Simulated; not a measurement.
# O3Si2K2, r2SCAN: a self-consistent calculation at fixed positions

Program: an electronic-structure code (development build), plane waves with its own PAW datasets. The cell is a known structure type with other elements put in, then strained and with its atoms displaced. It was generated, and needn't be a real material.

## Input

Lengths are in Å, energies in eV and positions fractional. Keys for the starting density, mixing and convergence are left out.

```yaml
crystal:
  lattice:
    - [2.847366, 1.703988, 4.653607]
    - [-2.917626, 1.705418, 4.697232]
    - [-0.033892, -3.294287, 4.633661]
  atoms:
    - { symbol: O, position: [0.999742, 0.994442, 0.509778] }
    - { symbol: O, position: [0.497718, 0.992933, 0.004119] }
    - { symbol: O, position: [0.98847, 0.499802, 0.999189] }
    - { symbol: Si, position: [0.236645, 0.246404, 0.237573] }
    - { symbol: Si, position: [0.750753, 0.764603, 0.750321] }
    - { symbol: K, position: [0.017064, 0.001201, 0.996505] }
    - { symbol: K, position: [0.488082, 0.495427, 0.513502] }
kpoints:
  mp_grid: { grid: [4, 4, 4], shift: [0.0, 0.5, 0.5] }
magnetization:
  spin_polarized: false
scf:
  occupations: { method: fermi_dirac }
  lower_state_search: "off"
hamiltonian:
  pseudopotentials: { kind: paw }
  xc: r2scan
basis:
  ecutwfc: 500
```

## Result

- Free energy: -6071.7242 eV per cell, -867.3892 eV per atom (its zero depends on the PAW datasets)
- Energy extrapolated to zero smearing: -6071.7242 eV per cell
- Valence electrons: 44
- k-points at the start of the run: 32
- Spin: not polarised

Electrons near each atom are the smooth valence density's integral over a sphere (radii in Å: O 0.95, Si 1.40, K 1.40). The spheres may overlap, only waves up to 11 Å⁻¹ are summed, and the values aren't ionic charges.

| Atom | Electrons |
|---|---|
| O 1 | 5.65 |
| O 2 | 5.66 |
| O 3 | 5.66 |
| Si 4 | 3.27 |
| Si 5 | 3.35 |
| K 6 | 7.86 |
| K 7 | 7.86 |

Long-wave Fourier components of the smooth valence density, as its integral over the cell times exp(-iG·r), in electrons:

| h k l | d, Å | Re | Im |
|---|---|---|---|
| 0 1 0 | 4.735 | 5.69 | 0.19 |
| 1 0 0 | 4.695 | 5.57 | -0.90 |
| 0 0 1 | 4.682 | 5.60 | 0.95 |
| 1 1 1 | 4.661 | -16.8 | -1.24 |
| 1 1 0 | 4.098 | 3.75 | -0.59 |
| 0 1 1 | 4.072 | 3.79 | -0.07 |
| 1 0 1 | 4.024 | 3.80 | -0.10 |
| 1 2 1 | 2.893 | 6.79 | -0.27 |
| 0 1 -1 | 2.885 | 7.03 | 0.15 |
| 1 0 -1 | 2.885 | 6.95 | -0.03 |
| 1 -1 0 | 2.882 | 7.02 | -0.44 |
| 2 1 1 | 2.857 | 6.61 | -0.73 |
| 1 1 2 | 2.842 | 6.59 | -1.31 |
| 1 2 0 | 2.478 | 4.12 | -0.88 |

This state isn't known to be the ground state.
